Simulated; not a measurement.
# Sc2Al2P2C2, a composed functional: a self-consistent calculation at fixed positions

Program: an electronic-structure code (development build), plane waves with its own PAW datasets. The cell is a known structure type with other elements put in, then strained and with its atoms displaced. It was generated, and needn't be a real material.

## Input

Lengths are in Å, energies in eV and positions fractional. Keys for the starting density, mixing and convergence are left out.

```yaml
crystal:
  lattice:
    - [1.751881, 3.035372, -0.000342]
    - [-1.752296, 3.035611, -0.000158]
    - [-0.000427, -2.024549, 10.794039]
  atoms:
    - { symbol: Sc, position: [0.947152, 0.047626, 0.006166] }
    - { symbol: Sc, position: [0.489787, 0.466519, 0.49882] }
    - { symbol: Al, position: [0.710274, 0.79597, 0.235756] }
    - { symbol: Al, position: [0.127293, 0.37383, 0.777238] }
    - { symbol: P, position: [0.214193, 0.209106, 0.616701] }
    - { symbol: P, position: [0.836165, 0.740216, 0.412218] }
    - { symbol: C, position: [0.668669, 0.570843, 0.866244] }
    - { symbol: C, position: [0.367842, 0.459873, 0.150951] }
kpoints:
  mp_grid: { grid: [4, 4, 1], shift: [0, 0, 0] }
magnetization:
  spin_polarized: false
scf:
  occupations: { method: methfessel_paxton, width: 0.1946 }
hamiltonian:
  pseudopotentials: { kind: paw }
  xc:
    exchange: pbe
    correlation: pbe
    exx: { coeff: 0.302, omega: 0.326 }
basis:
  ecutwfc: 420
```

## Result

The hybrid ran on the mesh above. Its free energy and density were then corrected to a 6×6×2 mesh, by adding the change that a PBE run showed between the two meshes.

- Free energy: -7356.0305 eV per cell, -919.5038 eV per atom (its zero depends on the PAW datasets)
- Valence electrons: 46
- k-points at the start of the run: 10
- Spin: not polarised

Electrons near each atom are the smooth valence density's integral over a sphere (radii in Å: Sc 1.40, Al 1.40, P 1.39, C 1.06). The spheres may overlap, only waves up to 11 Å⁻¹ are summed, and the values aren't ionic charges.

| Atom | Electrons |
|---|---|
| Sc 1 | 9.42 |
| Sc 2 | 10.70 |
| Al 3 | 2.71 |
| Al 4 | 3.27 |
| P 5 | 5.23 |
| P 6 | 5.47 |
| C 7 | 3.72 |
| C 8 | 3.61 |

Long-wave Fourier components of the smooth valence density, as its integral over the cell times exp(-iG·r), in electrons:

| h k l | d, Å | Re | Im |
|---|---|---|---|
| 0 0 1 | 10.794 | -1.94 | -0.09 |
| 0 0 2 | 5.397 | 15.0 | -0.49 |
| 0 0 3 | 3.598 | -4.13 | -0.61 |
| 1 1 -1 | 3.022 | -1.25 | -0.69 |
| 0 1 0 | 3.022 | -4.84 | -2.55 |
| 1 0 0 | 3.021 | -1.63 | 1.95 |
| 1 1 0 | 2.983 | 9.30 | 1.63 |
| 0 1 -1 | 2.983 | 7.21 | -0.38 |
| 1 0 -1 | 2.983 | 9.47 | 2.33 |
| 1 1 -2 | 2.842 | 8.64 | 2.96 |
| 0 1 1 | 2.842 | 10.1 | -0.42 |
| 1 0 1 | 2.841 | 8.74 | 3.11 |
| 1 1 1 | 2.748 | 7.01 | -3.08 |
| 0 1 -2 | 2.748 | 5.12 | -1.31 |

This state isn't known to be the ground state.
